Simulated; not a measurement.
# Pt6S8Cs4, a composed functional: a self-consistent calculation at fixed positions

Program: an electronic-structure code (development build), plane waves with its own PAW datasets. The cell is strained, with displaced atoms. It was generated, and needn't be a real material.

## Input

Lengths are in Å, energies in eV and positions fractional. Keys for the starting density, mixing and convergence are left out.

```yaml
crystal:
  lattice:
    - [-0.151278, -7.186862, 3.32375]
    - [5.282794, 0.001631, 3.07012]
    - [-5.323692, 6.862015, 6.213219]
  atoms:
    - { symbol: Pt, position: [0.995954, 0.000276, 0.015963] }
    - { symbol: Pt, position: [0.523957, 0.495175, 0.496733] }
    - { symbol: S, position: [0.243174, 0.749969, 0.48657] }
    - { symbol: S, position: [0.717972, 0.311058, 0.979529] }
    - { symbol: S, position: [0.245488, 0.710695, 0.008431] }
    - { symbol: S, position: [0.732607, 0.227574, 0.522518] }
    - { symbol: S, position: [0.132209, 0.161354, 0.863687] }
    - { symbol: S, position: [0.605982, 0.674389, 0.350587] }
    - { symbol: S, position: [0.397506, 0.348377, 0.619628] }
    - { symbol: S, position: [0.959123, 0.778092, 0.171412] }
    - { symbol: Pt, position: [0.022549, 0.51002, 0.9953] }
    - { symbol: Pt, position: [0.499795, 0.009801, 0.494805] }
    - { symbol: Pt, position: [0.228094, 0.781052, 0.237963] }
    - { symbol: Pt, position: [0.762088, 0.299376, 0.767032] }
    - { symbol: Cs, position: [0.466758, 0.12667, 0.175544] }
    - { symbol: Cs, position: [0.975265, 0.6385, 0.657671] }
    - { symbol: Cs, position: [0.031081, 0.367236, 0.319008] }
    - { symbol: Cs, position: [0.531478, 0.844162, 0.846409] }
kpoints:
  mp_grid: { grid: [3, 3, 2], shift: [0.0, 0.0, 0.0] }
magnetization:
  spin_polarized: false
scf:
  occupations: { method: fermi_dirac, width: 0.0247 }
  lower_state_search: "off"
hamiltonian:
  pseudopotentials: { kind: paw }
  xc: { exchange: { pbe: 0.88, rpbe: 0.12 }, correlation: lyp }
basis:
  ecutwfc: 420
```

## Result

- Free energy: -104967.6730 eV per cell, -5831.5374 eV per atom (its zero depends on the PAW datasets)
- Energy extrapolated to zero smearing: -104967.6729 eV per cell
- Valence electrons: 192
- k-points at the start of the run: 10
- Spin: not polarised

Electrons near each atom are the smooth valence density's integral over a sphere (radii in Å: Pt 1.40, S 1.32, Cs 1.40). The spheres may overlap, only waves up to 11 Å⁻¹ are summed, and the values aren't ionic charges.

| Atom | Electrons |
|---|---|
| Pt 1 | 16.97 |
| Pt 2 | 17.52 |
| S 3 | 5.28 |
| S 4 | 5.27 |
| S 5 | 5.47 |
| S 6 | 5.76 |
| S 7 | 5.19 |
| S 8 | 5.35 |
| S 9 | 5.41 |
| S 10 | 5.91 |
| Pt 11 | 16.98 |
| Pt 12 | 16.88 |
| Pt 13 | 17.27 |
| Pt 14 | 16.82 |
| Cs 15 | 6.72 |
| Cs 16 | 6.71 |
| Cs 17 | 6.73 |
| Cs 18 | 6.70 |

Long-wave Fourier components of the smooth valence density, as the integral over the cell of the density times exp(-iG·r), in electrons:

| h k l | d, Å | Re | Im |
|---|---|---|---|
| 0 0 1 | 10.050 | 2.39 | -3.92 |
| 1 0 0 | 7.383 | 2.64 | -2.25 |
| 1 0 -1 | 7.097 | 90.8 | -2.43 |
| 0 1 0 | 5.974 | -6.07 | 2.09 |
| 0 1 -1 | 5.327 | -18.8 | 11.3 |
| 1 0 1 | 5.224 | 29.1 | -7.25 |
| 1 1 -1 | 5.131 | -2.79 | 0.54 |
| 1 1 0 | 5.053 | 25.7 | -2.68 |
| 0 0 2 | 5.025 | 31.5 | 1.07 |
| 0 1 1 | 4.963 | 35.9 | -7.04 |
| 1 0 -2 | 4.929 | -0.62 | 5.54 |
| 1 -1 0 | 4.321 | -38.7 | -13.2 |
| 1 1 -2 | 4.203 | -29.2 | 13.8 |
| 1 -1 -1 | 4.161 | -0.15 | 3.08 |

This state isn't known to be the ground state.
